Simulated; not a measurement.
# Sn3Ti2Cu, HSE06: a self-consistent calculation at fixed positions

Program: an electronic-structure code (development build), plane waves with its own PAW datasets. The cell is a known structure type with other elements put in, at an estimated volume. It was generated, and needn't be a real material.

## Input

Lengths are in Å, energies in eV and positions fractional. Keys for the starting density, mixing and convergence are left out.

```yaml
crystal:
  lattice:
    - [3.807848, 0.0, 0.0]
    - [0.0, 3.807848, 0.0]
    - [0.0, 0.0, 8.389047]
  atoms:
    - { symbol: Sn, position: [0.0, 0.5, 0.3835] }
    - { symbol: Sn, position: [0.5, 0.0, 0.6165] }
    - { symbol: Ti, position: [0.0, 0.5, 0.7315] }
    - { symbol: Ti, position: [0.5, 0.0, 0.2685] }
    - { symbol: Sn, position: [0.5, 0.5, 0.0] }
    - { symbol: Cu, position: [0.0, 0.0, 0.0] }
kpoints:
  mp_grid: { grid: [3, 3, 1], shift: [0, 0, 0] }
magnetization:
  spin_polarized: false
scf:
  occupations: { method: fermi_dirac, width: 0.0553 }
hamiltonian:
  pseudopotentials: { kind: paw }
  xc: hse06
basis:
  ecutwfc: 420
```

## Result

The hybrid ran on the mesh above. Its free energy and density were then corrected to a 5×5×2 mesh, by adding the change that a PBE run showed between the two meshes.

- Free energy: -29706.9931 eV per cell, -4951.1655 eV per atom (its zero depends on the PAW datasets)
- Valence electrons: 85
- k-points at the start of the run: 3
- Spin: not polarised

Electrons near each atom are the smooth valence density's integral over a sphere (radii in Å: Sn 1.40, Ti 1.40, Cu 1.40). The spheres may overlap, only waves up to 11 Å⁻¹ are summed, and the values aren't ionic charges.

| Atom | Electrons |
|---|---|
| Sn 1 | 12.36 |
| Sn 2 | 12.36 |
| Ti 3 | 10.70 |
| Ti 4 | 10.70 |
| Sn 5 | 12.37 |
| Cu 6 | 18.56 |

Long-wave Fourier components of the smooth valence density, as its integral over the cell times exp(-iG·r), in electrons:

| h k l | d, Å | Re | Im |
|---|---|---|---|
| 0 0 1 | 8.389 | 9.39 | 0.00 |
| 0 0 2 | 4.194 | 11.4 | 0.00 |
| 0 1 0 | 3.808 | 6.23 | 0.00 |
| 1 0 0 | 3.808 | 6.23 | 0.00 |
| 0 1 1 | 3.467 | 6.35 | -3.65 |
| 0 1 -1 | 3.467 | 6.35 | 3.65 |
| 1 0 1 | 3.467 | 6.35 | 3.65 |
| 1 0 -1 | 3.467 | 6.35 | -3.65 |
| 0 1 2 | 2.819 | 6.50 | -12.1 |
| 0 1 -2 | 2.819 | 6.50 | 12.1 |
| 1 0 2 | 2.819 | 6.50 | 12.1 |
| 1 0 -2 | 2.819 | 6.50 | -12.1 |
| 0 0 3 | 2.796 | 35.4 | 0.00 |
| 1 1 0 | 2.693 | -6.52 | 0.00 |

This state isn't known to be the ground state.
